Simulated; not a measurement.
# Ni2YbSn, r2SCAN: a self-consistent calculation at fixed positions

Program: an electronic-structure code (development build), plane waves with its own PAW datasets. The cell is a known structure type with other elements put in, then strained and with its atoms displaced. It was generated, and needn't be a real material.

## Input

Lengths are in Å, energies in eV and positions fractional. Keys for the starting density, mixing and convergence are left out.

```yaml
crystal:
  lattice:
    - [-0.017755, 3.237918, 2.96059]
    - [3.136877, 0.014819, 2.928015]
    - [3.26785, 3.336317, -0.116154]
  atoms:
    - { symbol: Ni, position: [0.285049, 0.266723, 0.191182] }
    - { symbol: Ni, position: [0.683734, 0.734037, 0.812371] }
    - { symbol: Yb, position: [0.46008, 0.436847, 0.523326] }
    - { symbol: Sn, position: [0.043827, 0.009369, 0.013084] }
kpoints:
  mp_grid: { grid: [5, 5, 5], shift: [0.0, 0.5, 0.5] }
magnetization:
  spin_polarized: false
scf:
  occupations: { method: methfessel_paxton, width: 0.0338 }
  lower_state_search: "off"
hamiltonian:
  pseudopotentials: { kind: paw }
  xc: r2scan
basis:
  ecutwfc: 500
```

## Result

- Free energy: -31534.7068 eV per cell, -7883.6767 eV per atom (its zero depends on the PAW datasets)
- Energy extrapolated to zero smearing: -31534.7070 eV per cell
- Valence electrons: 74
- k-points at the start of the run: 63
- Spin: not polarised

Electrons near each atom are the smooth valence density's integral over a sphere (radii in Å: Ni 1.38, Yb 1.40, Sn 1.40). The spheres may overlap, only waves up to 11 Å⁻¹ are summed, and the values aren't ionic charges.

| Atom | Electrons |
|---|---|
| Ni 1 | 17.84 |
| Ni 2 | 17.86 |
| Yb 3 | 22.47 |
| Sn 4 | 12.65 |

Long-wave Fourier components of the smooth valence density, as its integral over the cell times exp(-iG·r), in electrons:

| h k l | d, Å | Re | Im |
|---|---|---|---|
| 0 0 1 | 3.779 | 2.54 | 1.81 |
| 1 0 0 | 3.631 | -17.8 | -8.04 |
| 1 1 1 | 3.592 | -6.10 | -12.4 |
| 0 1 0 | 3.577 | -10.3 | -7.57 |
| 1 0 1 | 3.277 | -2.87 | -3.78 |
| 0 1 1 | 3.207 | -1.99 | 3.40 |
| 1 1 0 | 2.999 | -4.05 | 4.83 |
| 1 1 2 | 2.332 | 40.6 | 3.39 |
| 1 -1 0 | 2.254 | 41.5 | -0.94 |
| 1 0 -1 | 2.244 | 35.6 | 5.91 |
| 0 1 -1 | 2.241 | 37.6 | 7.13 |
| 2 1 1 | 2.185 | 34.6 | 9.04 |
| 1 2 1 | 2.141 | 34.8 | 9.15 |
| 1 0 2 | 1.998 | -16.1 | -2.40 |

This state isn't known to be the ground state.
